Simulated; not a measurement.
# CoO4, r2SCAN: a self-consistent calculation at fixed positions

Program: an electronic-structure code (development build), plane waves with its own PAW datasets. The system is an isolated atom, molecule or cluster in a periodic box.

## Input

Lengths are in Å, energies in eV and positions fractional. Keys for the starting density, mixing and convergence are left out.

```yaml
crystal:
  lattice:
    - [10.224036, 0.0, 0.0]
    - [0.0, 12.534555, 0.0]
    - [0.0, 0.0, 12.169572]
  atoms:
    - { symbol: Co, position: [0.509686888, 0.49875478, 0.509326302] }
    - { symbol: O, position: [0.552954834, 0.475299358, 0.624423449] }
    - { symbol: O, position: [0.483571717, 0.364640461, 0.485474987] }
    - { symbol: O, position: [0.447045166, 0.526752115, 0.375576551] }
    - { symbol: O, position: [0.515253036, 0.635359539, 0.524785345] }
kpoints:
  mp_grid: { grid: [1, 1, 1], shift: [0.0, 0.0, 0.0] }
magnetization:
  spin_polarized: false
scf:
  occupations: { method: fermi_dirac, width: 0.034 }
  lower_state_search: "off"
hamiltonian:
  pseudopotentials: { kind: paw }
  xc: r2scan
total_charge: 1
basis:
  ecutwfc: 500
```

## Result

- Free energy: -7379.8308 eV per cell, -1475.9662 eV per atom (its zero depends on the PAW datasets)
- Energy extrapolated to zero smearing: -7379.8307 eV per cell
- Valence electrons: 40
- k-points at the start of the run: 1
- Spin: not polarised

Electrons near each atom are the smooth valence density's integral over a sphere (radii in Å: Co 1.39, O 0.95). The spheres may overlap, only waves up to 11 Å⁻¹ are summed, and the values aren't ionic charges.

| Atom | Electrons |
|---|---|
| Co 1 | 19.45 |
| O 2 | 5.57 |
| O 3 | 5.27 |
| O 4 | 5.21 |
| O 5 | 5.27 |

Long-wave Fourier components of the smooth valence density, as its integral over the cell times exp(-iG·r), in electrons:

| h k l | d, Å | Re | Im |
|---|---|---|---|
| 0 1 0 | 12.535 | -35.1 | -0.05 |
| 0 0 1 | 12.170 | -35.7 | 1.25 |
| 1 0 0 | 10.224 | -38.1 | 0.88 |
| 0 1 1 | 8.731 | 31.3 | -1.03 |
| 0 1 -1 | 8.731 | 30.8 | 1.23 |
| 1 1 0 | 7.923 | 33.2 | -0.85 |
| 1 -1 0 | 7.923 | 33.7 | -0.95 |
| 1 0 1 | 7.828 | 31.4 | -2.10 |
| 1 0 -1 | 7.828 | 36.9 | 0.36 |
| 1 1 1 | 6.640 | -26.9 | 1.86 |
| 1 1 -1 | 6.640 | -31.8 | -0.29 |
| 1 -1 1 | 6.640 | -27.3 | 2.12 |
| 1 -1 -1 | 6.640 | -33.0 | -0.16 |
| 0 2 0 | 6.267 | 24.1 | 0.11 |

This state isn't known to be the ground state.
